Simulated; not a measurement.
# CdRu2Be2, PBE: a self-consistent calculation at fixed positions

Program: an electronic-structure code (development build), plane waves with its own PAW datasets. The cell is a known structure type with other elements put in, at an estimated volume. It was generated, and needn't be a real material.

## Input

Lengths are in Å, energies in eV and positions fractional. Keys for the starting density, mixing and convergence are left out.

```yaml
crystal:
  lattice:
    - [1.656798, 2.869652, 0.0]
    - [-1.656798, 2.869652, 0.0]
    - [0.0, 0.0, 5.704861]
  atoms:
    - { symbol: Cd, position: [0.0, 0.0, 0.0] }
    - { symbol: Ru, position: [0.33333, 0.33334, 0.2759] }
    - { symbol: Ru, position: [0.66667, 0.66666, 0.7241] }
    - { symbol: Be, position: [0.33333, 0.33334, 0.622] }
    - { symbol: Be, position: [0.66667, 0.66666, 0.378] }
kpoints:
  mp_grid: { grid: [6, 6, 3], shift: [0.0, 0.0, 0.0] }
magnetization:
  spin_polarized: false
scf:
  occupations: { method: gaussian, width: 0.2887 }
  lower_state_search: "off"
hamiltonian:
  pseudopotentials: { kind: paw }
  xc: pbe
basis:
  ecutwfc: 420
```

## Result

- Free energy: -20190.4042 eV per cell, -4038.0808 eV per atom (its zero depends on the PAW datasets)
- Energy extrapolated to zero smearing: -20190.3268 eV per cell
- Valence electrons: 56
- k-points at the start of the run: 17
- Spin: not polarised

Electrons near each atom are the smooth valence density's integral over a sphere (radii in Å: Cd 1.40, Ru 1.40, Be 1.31). The spheres may overlap, only waves up to 11 Å⁻¹ are summed, and the values aren't ionic charges.

| Atom | Electrons |
|---|---|
| Cd 1 | 19.55 |
| Ru 2 | 15.97 |
| Ru 3 | 15.97 |
| Be 4 | 4.08 |
| Be 5 | 4.08 |

Long-wave Fourier components of the smooth valence density, as its integral over the cell times exp(-iG·r), in electrons:

| h k l | d, Å | Re | Im |
|---|---|---|---|
| 0 0 1 | 5.705 | 11.0 | 0.00 |
| 0 1 0 | 2.870 | 3.09 | 0.00 |
| 1 1 0 | 2.870 | 3.09 | 0.00 |
| 1 0 0 | 2.870 | 3.09 | 0.00 |
| 0 0 2 | 2.852 | -4.55 | 0.00 |
| 0 1 1 | 2.564 | -0.08 | 0.00 |
| 0 1 -1 | 2.564 | 27.2 | 0.00 |
| 1 0 1 | 2.564 | -0.08 | 0.00 |
| 1 0 -1 | 2.564 | 27.2 | 0.00 |
| 1 1 1 | 2.564 | 27.2 | 0.00 |
| 1 1 -1 | 2.564 | -0.08 | 0.00 |
| 0 1 2 | 2.023 | 18.1 | 0.00 |
| 0 1 -2 | 2.023 | 11.8 | 0.00 |
| 1 1 2 | 2.023 | 11.8 | 0.00 |

This state isn't known to be the ground state.
